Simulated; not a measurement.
# HgSnCu2S3, r2SCAN: a self-consistent calculation at fixed positions

Program: an electronic-structure code (development build), plane waves with its own PAW datasets. The cell is a crystal's, with a point defect. It was generated, and needn't be a real material.

## Input

Lengths are in Å, energies in eV and positions fractional. Keys for the starting density, mixing and convergence are left out.

```yaml
crystal:
  lattice:
    - [0.022187, 5.635372, -0.054052]
    - [5.447797, 0.022187, -0.129042]
    - [2.86057, 2.881381, -5.382531]
  atoms:
    - { symbol: Hg, position: [0.002827, 0.987788, 0.995058] }
    - { symbol: Sn, position: [0.501034, 0.507991, 0.016236] }
    - { symbol: Cu, position: [0.216012, 0.786311, 0.521203] }
    - { symbol: Cu, position: [0.717853, 0.217088, 0.549394] }
    - { symbol: S, position: [0.615768, 0.536729, 0.289026] }
    - { symbol: S, position: [0.137567, 0.093226, 0.265646] }
    - { symbol: S, position: [0.849148, 0.428263, 0.748412] }
kpoints:
  mp_grid: { grid: [4, 4, 4], shift: [0.0, 0.5, 0.0] }
magnetization:
  spin_polarized: false
scf:
  occupations: { method: fermi_dirac }
  lower_state_search: "off"
hamiltonian:
  pseudopotentials: { kind: paw }
  xc: r2scan
basis:
  ecutwfc: 500
```

## Result

- Free energy: -35845.5582 eV per cell, -5120.7940 eV per atom (its zero depends on the PAW datasets)
- Energy extrapolated to zero smearing: -35845.5443 eV per cell
- Valence electrons: 90
- k-points at the start of the run: 32
- Spin: not polarised

Electrons near each atom are the smooth valence density's integral over a sphere (radii in Å: Hg 1.40, Sn 1.40, Cu 1.40, S 1.32). The spheres may overlap, only waves up to 11 Å⁻¹ are summed, and the values aren't ionic charges.

| Atom | Electrons |
|---|---|
| Hg 1 | 18.52 |
| Sn 2 | 12.56 |
| Cu 3 | 18.70 |
| Cu 4 | 18.43 |
| S 5 | 5.54 |
| S 6 | 5.63 |
| S 7 | 5.56 |

Long-wave Fourier components of the smooth valence density, as its integral over the cell times exp(-iG·r), in electrons:

| h k l | d, Å | Re | Im |
|---|---|---|---|
| 0 0 1 | 5.286 | -6.92 | 2.45 |
| 1 0 1 | 5.013 | -1.31 | 3.94 |
| 0 1 1 | 4.935 | 2.47 | 1.07 |
| 1 0 0 | 4.933 | 7.82 | 2.97 |
| 0 1 0 | 4.749 | 8.17 | -1.55 |
| 1 1 1 | 3.929 | -10.9 | -1.51 |
| 1 -1 0 | 3.901 | -2.46 | -12.3 |
| 1 1 2 | 3.228 | 51.0 | 1.05 |
| 1 -1 -1 | 3.170 | 47.8 | 20.4 |
| 1 -1 1 | 3.108 | 47.7 | -8.26 |
| 1 1 0 | 3.084 | 50.8 | -1.94 |
| 0 1 2 | 3.024 | 8.07 | 4.61 |
| 1 0 2 | 3.014 | 7.96 | -1.41 |
| 1 0 -1 | 2.962 | 9.17 | -2.32 |

This state isn't known to be the ground state.
